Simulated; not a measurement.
# P2ZrH2O6, a composed functional: a self-consistent calculation at fixed positions

Program: an electronic-structure code (development build), plane waves with its own PAW datasets. The cell is a slab in vacuum. It was generated, and needn't be a real material.

## Input

Lengths are in Å, energies in eV and positions fractional. Keys for the starting density, mixing and convergence are left out.

```yaml
crystal:
  lattice:
    - [5.572454, 0.0, 0.0]
    - [-2.881817, 4.786919, 0.0]
    - [0.0, 0.0, 21.43931812]
  atoms:
    - { symbol: P, position: [0.333556, 0.668588, 0.42198422] }
    - { symbol: P, position: [0.673836, 0.331958, 0.52692283] }
    - { symbol: Zr, position: [0.009563, 0.988232, 0.60353217] }
    - { symbol: H, position: [0.339604, 0.656882, 0.48779932] }
    - { symbol: H, position: [0.677413, 0.334558, 0.45852352] }
    - { symbol: O, position: [0.186083, 0.820125, 0.39908472] }
    - { symbol: O, position: [0.184631, 0.36617, 0.39646783] }
    - { symbol: O, position: [0.646069, 0.818232, 0.39681859] }
    - { symbol: O, position: [0.833331, 0.179057, 0.54640249] }
    - { symbol: O, position: [0.832534, 0.634537, 0.54787772] }
    - { symbol: O, position: [0.374383, 0.177382, 0.55008454] }
kpoints:
  mp_grid: { grid: [4, 4, 1], shift: [0.0, 0.5, 0.0] }
magnetization:
  spin_polarized: false
scf:
  occupations: { method: gaussian, width: 0.1418 }
  lower_state_search: "off"
hamiltonian:
  pseudopotentials: { kind: paw }
  xc:
    exchange: { pbe: { weight: 1.0, kappa: 0.941, mu: 0.1512 } }
    correlation: pbe
efield:
  axis: 3
  dipole_correction: true
  amplitude: -0.11
basis:
  ecutwfc: 420
```

## Result

- Free energy: -9028.2526 eV per cell, -820.7502 eV per atom (its zero depends on the PAW datasets)
- Energy extrapolated to zero smearing: -9028.1866 eV per cell
- Valence electrons: 60
- k-points at the start of the run: 8
- Spin: not polarised

Electrons near each atom are the smooth valence density's integral over a sphere (radii in Å: P 1.39, Zr 1.40, H 0.66, O 0.95). The spheres may overlap, only waves up to 11 Å⁻¹ are summed, and the values aren't ionic charges.

| Atom | Electrons |
|---|---|
| P 1 | 8.41 |
| P 2 | 8.58 |
| Zr 3 | 9.90 |
| H 4 | 0.77 |
| H 5 | 0.67 |
| O 6 | 5.66 |
| O 7 | 5.63 |
| O 8 | 5.58 |
| O 9 | 5.81 |
| O 10 | 5.90 |
| O 11 | 5.90 |

Long-wave Fourier components of the smooth valence density, as its integral over the cell times exp(-iG·r), in electrons:

| h k l | d, Å | Re | Im |
|---|---|---|---|
| 0 0 1 | 21.439 | -51.7 | -0.29 |
| 0 0 2 | 10.720 | 30.8 | -0.59 |
| 0 0 3 | 7.146 | -6.19 | 3.76 |
| 0 0 4 | 5.360 | -12.9 | -9.25 |
| 1 -1 0 | 4.858 | 6.15 | -1.09 |
| 0 1 0 | 4.787 | 6.81 | 0.76 |
| 1 0 0 | 4.774 | 7.43 | -0.58 |
| 1 -1 1 | 4.738 | 3.23 | 6.95 |
| 1 -1 -1 | 4.738 | -11.8 | -3.05 |
| 0 1 1 | 4.672 | 1.29 | 5.86 |
| 0 1 -1 | 4.672 | -11.3 | -4.93 |
| 1 0 1 | 4.660 | -11.7 | 4.78 |
| 1 0 -1 | 4.660 | 0.53 | -6.05 |
| 1 -1 2 | 4.425 | -12.7 | -11.8 |

This state isn't known to be the ground state.
